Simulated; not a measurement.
# AlAs, r2SCAN: a self-consistent calculation at fixed positions

Program: an electronic-structure code (development build), plane waves with its own PAW datasets. The cell matches entry 1540257 of the Crystallography Open Database, at 0.956 times its volume per atom.

## Input

Lengths are in Å, energies in eV and positions fractional. Keys for the starting density, mixing and convergence are left out.

```yaml
crystal:
  lattice:
    - [0.0, 2.788401, 2.788401]
    - [2.788401, 0.0, 2.788401]
    - [2.788401, 2.788401, 0.0]
  atoms:
    - { symbol: Al, position: [0.0, 0.0, 0.0] }
    - { symbol: As, position: [0.25, 0.25, 0.25] }
kpoints:
  mp_grid: { grid: [6, 6, 6], shift: [0.0, 0.0, 0.0] }
magnetization:
  spin_polarized: false
scf:
  occupations: { method: cold, width: 0.1079 }
  lower_state_search: "off"
hamiltonian:
  pseudopotentials: { kind: paw }
  xc: r2scan
basis:
  ecutwfc: 500
```

## Result

- Free energy: -5406.2020 eV per cell, -2703.1010 eV per atom (its zero depends on the PAW datasets)
- Energy extrapolated to zero smearing: -5406.2020 eV per cell
- Valence electrons: 18
- k-points at the start of the run: 16
- Spin: not polarised

Electrons near each atom are the smooth valence density's integral over a sphere (radii in Å: Al 1.40, As 1.40). The spheres may overlap, only waves up to 11 Å⁻¹ are summed, and the values aren't ionic charges.

| Atom | Electrons |
|---|---|
| Al 1 | 2.27 |
| As 2 | 14.44 |

Long-wave Fourier components of the smooth valence density, as its integral over the cell times exp(-iG·r), in electrons:

| h k l | d, Å | Re | Im |
|---|---|---|---|
| 0 1 0 | 3.220 | 0.62 | -10.7 |
| 1 0 0 | 3.220 | 0.62 | -10.7 |
| 1 1 1 | 3.220 | 0.62 | 10.7 |
| 0 0 1 | 3.220 | 0.62 | -10.7 |
| 0 1 1 | 2.788 | -9.29 | 0.00 |
| 1 0 1 | 2.788 | -9.29 | 0.00 |
| 1 1 0 | 2.788 | -9.29 | 0.00 |
| 1 1 2 | 1.972 | 6.88 | 0.00 |
| 1 2 1 | 1.972 | 6.88 | 0.00 |
| 1 -1 0 | 1.972 | 6.88 | 0.00 |
| 2 1 1 | 1.972 | 6.88 | 0.00 |
| 0 1 -1 | 1.972 | 6.88 | 0.00 |
| 1 0 -1 | 1.972 | 6.88 | 0.00 |
| 2 2 1 | 1.681 | -0.20 | -5.78 |

This state isn't known to be the ground state.
